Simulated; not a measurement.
# NiI2, a composed functional: a self-consistent calculation at fixed positions

Program: an electronic-structure code (development build), plane waves with its own PAW datasets. The cell is strained, with displaced atoms. It was generated, and needn't be a real material.

## Input

Lengths are in Å, energies in eV and positions fractional. Keys for the starting density, mixing and convergence are left out.

```yaml
crystal:
  lattice:
    - [3.880408, -0.016995, -0.014057]
    - [-1.954922, 3.359046, -0.007525]
    - [-1.968725, 1.097115, 6.47502]
  atoms:
    - { symbol: Ni, position: [0.924254, 0.977618, 0.011772], spin: 2.0 }
    - { symbol: I, position: [0.309817, 0.856722, 0.726547] }
    - { symbol: I, position: [0.767557, 0.215609, 0.226159] }
kpoints:
  mp_grid: { grid: [6, 5, 3], shift: [0, 0, 0] }
magnetization:
  spin_polarized: true
scf:
  occupations: { method: fermi_dirac, width: 0.0481 }
hamiltonian:
  pseudopotentials: { kind: paw }
  xc: { exchange: pbe, correlation: pbe, exx: { coeff: 0.347 } }
basis:
  ecutwfc: 420
```

## Result

- Free energy: -20874.8656 eV per cell, -6958.2885 eV per atom (its zero depends on the PAW datasets)
- Energy extrapolated to zero smearing: -20874.8656 eV per cell
- Valence electrons: 52
- k-points at the start of the run: 46
- Spin: collinear
- Total spin moment of the cell: about 2.0 μB

Electrons near each atom are the smooth valence density's integral over a sphere (radii in Å: Ni 1.38, I 1.40). The spheres may overlap, only waves up to 11 Å⁻¹ are summed, and the values aren't ionic charges. The spin moments are the program's own, from other spheres that don't overlap.

| Atom | Electrons | Spin moment, μB |
|---|---|---|
| Ni 1 | 17.33 | 1.59 |
| I 2 | 15.16 | 0.11 |
| I 3 | 15.26 | 0.08 |

Long-wave Fourier components of the smooth valence density, as its integral over the cell times exp(-iG·r), in electrons:

| h k l | d, Å | Re | Im |
|---|---|---|---|
| 0 0 1 | 6.473 | 16.6 | -1.14 |
| 1 -1 -1 | 3.322 | 6.21 | 6.71 |
| 0 1 0 | 3.306 | 23.0 | -0.15 |
| 1 0 0 | 3.291 | 9.59 | 7.11 |
| 0 0 2 | 3.236 | -6.86 | -8.40 |
| 1 -1 0 | 3.182 | -7.25 | 4.92 |
| 1 0 -1 | 3.173 | -7.72 | 15.3 |
| 0 1 1 | 3.159 | -5.25 | 2.41 |
| 1 -1 -2 | 2.771 | 28.4 | 0.57 |
| 0 1 -1 | 2.769 | 28.5 | -3.39 |
| 1 0 1 | 2.741 | 30.2 | 3.33 |
| 1 0 -2 | 2.548 | 11.8 | 6.16 |
| 1 -1 1 | 2.543 | 17.1 | 3.92 |
| 0 1 2 | 2.526 | 4.84 | -0.60 |

This state isn't known to be the ground state.
